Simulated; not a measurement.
# Cm2As2, PBE: a self-consistent calculation at fixed positions

Program: an electronic-structure code (development build), plane waves with its own PAW datasets. The cell is strained, with displaced atoms. It was generated, and needn't be a real material.

## Input

Lengths are in Å, energies in eV and positions fractional. Keys for the starting density, mixing and convergence are left out.

```yaml
crystal:
  lattice:
    - [-2.994903, 0.011858, 3.051075]
    - [2.951078, -0.045979, 3.00725]
    - [-0.057838, 5.915086, -0.034121]
  atoms:
    - { symbol: Cm, position: [0.125569, 0.998105, 0.549567] }
    - { symbol: Cm, position: [0.459155, 0.502851, 0.03256] }
    - { symbol: As, position: [0.984354, 0.971068, 0.998703] }
    - { symbol: As, position: [0.562189, 0.555467, 0.431009] }
kpoints:
  mp_grid: { grid: [4, 4, 3], shift: [0.5, 0.0, 0.5] }
magnetization:
  spin_polarized: false
scf:
  occupations: { method: fermi_dirac }
  lower_state_search: "off"
hamiltonian:
  pseudopotentials: { kind: paw }
  xc: pbe
basis:
  ecutwfc: 420
```

## Result

- Free energy: -42095.1204 eV per cell, -10523.7801 eV per atom (its zero depends on the PAW datasets)
- Energy extrapolated to zero smearing: -42094.4615 eV per cell
- Valence electrons: 66
- k-points at the start of the run: 24
- Spin: not polarised

Electrons near each atom are the smooth valence density's integral over a sphere (radii in Å: Cm 1.40, As 1.40). The spheres may overlap, only waves up to 11 Å⁻¹ are summed, and the values aren't ionic charges.

| Atom | Electrons |
|---|---|
| Cm 1 | 15.48 |
| Cm 2 | 15.60 |
| As 3 | 14.16 |
| As 4 | 14.35 |

Long-wave Fourier components of the smooth valence density, as its integral over the cell times exp(-iG·r), in electrons:

| h k l | d, Å | Re | Im |
|---|---|---|---|
| 0 0 1 | 5.914 | 1.68 | -4.03 |
| 1 0 0 | 4.274 | -2.52 | -6.51 |
| 0 1 0 | 4.212 | 0.52 | 6.78 |
| 1 0 1 | 3.474 | 6.07 | 11.0 |
| 0 1 -1 | 3.467 | -2.49 | -11.5 |
| 1 0 -1 | 3.455 | -1.04 | -7.02 |
| 0 1 1 | 3.396 | 0.73 | 8.61 |
| 1 1 0 | 3.029 | 33.7 | -8.60 |
| 1 -1 0 | 2.972 | 35.8 | -5.50 |
| 0 0 2 | 2.957 | 32.7 | -1.44 |
| 1 1 -1 | 2.709 | 5.45 | 18.7 |
| 1 1 1 | 2.683 | 4.57 | 13.2 |
| 1 -1 1 | 2.677 | 5.37 | 3.91 |
| 1 -1 -1 | 2.635 | 0.98 | 11.1 |

This state isn't known to be the ground state.
